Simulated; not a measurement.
# As2CaZn2, r2SCAN: a self-consistent calculation at fixed positions

Program: an electronic-structure code (development build), plane waves with its own PAW datasets. The cell is strained, with displaced atoms. It was generated, and needn't be a real material.

## Input

Lengths are in Å, energies in eV and positions fractional. Keys for the starting density, mixing and convergence are left out.

```yaml
crystal:
  lattice:
    - [4.132065, 0.036223, -0.011951]
    - [-2.034662, 3.508739, 0.029734]
    - [-0.020129, 0.046206, 6.919347]
  atoms:
    - { symbol: As, position: [0.339792, 0.664363, 0.256865] }
    - { symbol: As, position: [0.663649, 0.319256, 0.739825] }
    - { symbol: Ca, position: [0.009877, 0.99976, 0.990295] }
    - { symbol: Zn, position: [0.338867, 0.677458, 0.627848] }
    - { symbol: Zn, position: [0.660872, 0.341432, 0.362681] }
kpoints:
  mp_grid: { grid: [5, 5, 3], shift: [0.0, 0.5, 0.0] }
magnetization:
  spin_polarized: false
scf:
  occupations: { method: gaussian, width: 0.0161 }
  lower_state_search: "off"
hamiltonian:
  pseudopotentials: { kind: paw }
  xc: r2scan
basis:
  ecutwfc: 500
```

## Result

- Free energy: -18206.1269 eV per cell, -3641.2254 eV per atom (its zero depends on the PAW datasets)
- Energy extrapolated to zero smearing: -18206.1269 eV per cell
- Valence electrons: 64
- k-points at the start of the run: 38
- Spin: not polarised

Electrons near each atom are the smooth valence density's integral over a sphere (radii in Å: As 1.40, Ca 1.40, Zn 1.40). The spheres may overlap, only waves up to 11 Å⁻¹ are summed, and the values aren't ionic charges.

| Atom | Electrons |
|---|---|
| As 1 | 14.37 |
| As 2 | 14.38 |
| Ca 3 | 8.45 |
| Zn 4 | 11.36 |
| Zn 5 | 11.36 |

Long-wave Fourier components of the smooth valence density, as the integral over the cell of the density times exp(-iG·r), in electrons:

| h k l | d, Å | Re | Im |
|---|---|---|---|
| 0 0 1 | 6.919 | -7.71 | 0.07 |
| 1 0 0 | 3.593 | -15.3 | -0.28 |
| 1 -1 0 | 3.538 | -13.7 | -0.21 |
| 0 1 0 | 3.526 | -13.1 | -0.01 |
| 0 0 2 | 3.459 | -17.5 | 0.21 |
| 1 0 1 | 3.191 | 5.64 | 0.53 |
| 1 0 -1 | 3.186 | 19.6 | -0.97 |
| 1 -1 -1 | 3.165 | 5.13 | 1.05 |
| 0 1 1 | 3.159 | 19.4 | 1.70 |
| 1 -1 1 | 3.135 | 18.6 | -1.49 |
| 0 1 -1 | 3.125 | 4.64 | -2.58 |
| 1 0 2 | 2.494 | 3.55 | -0.34 |
| 1 0 -2 | 2.490 | 25.7 | -1.89 |
| 1 -1 -2 | 2.488 | 2.53 | -1.76 |

This state isn't known to be the ground state.
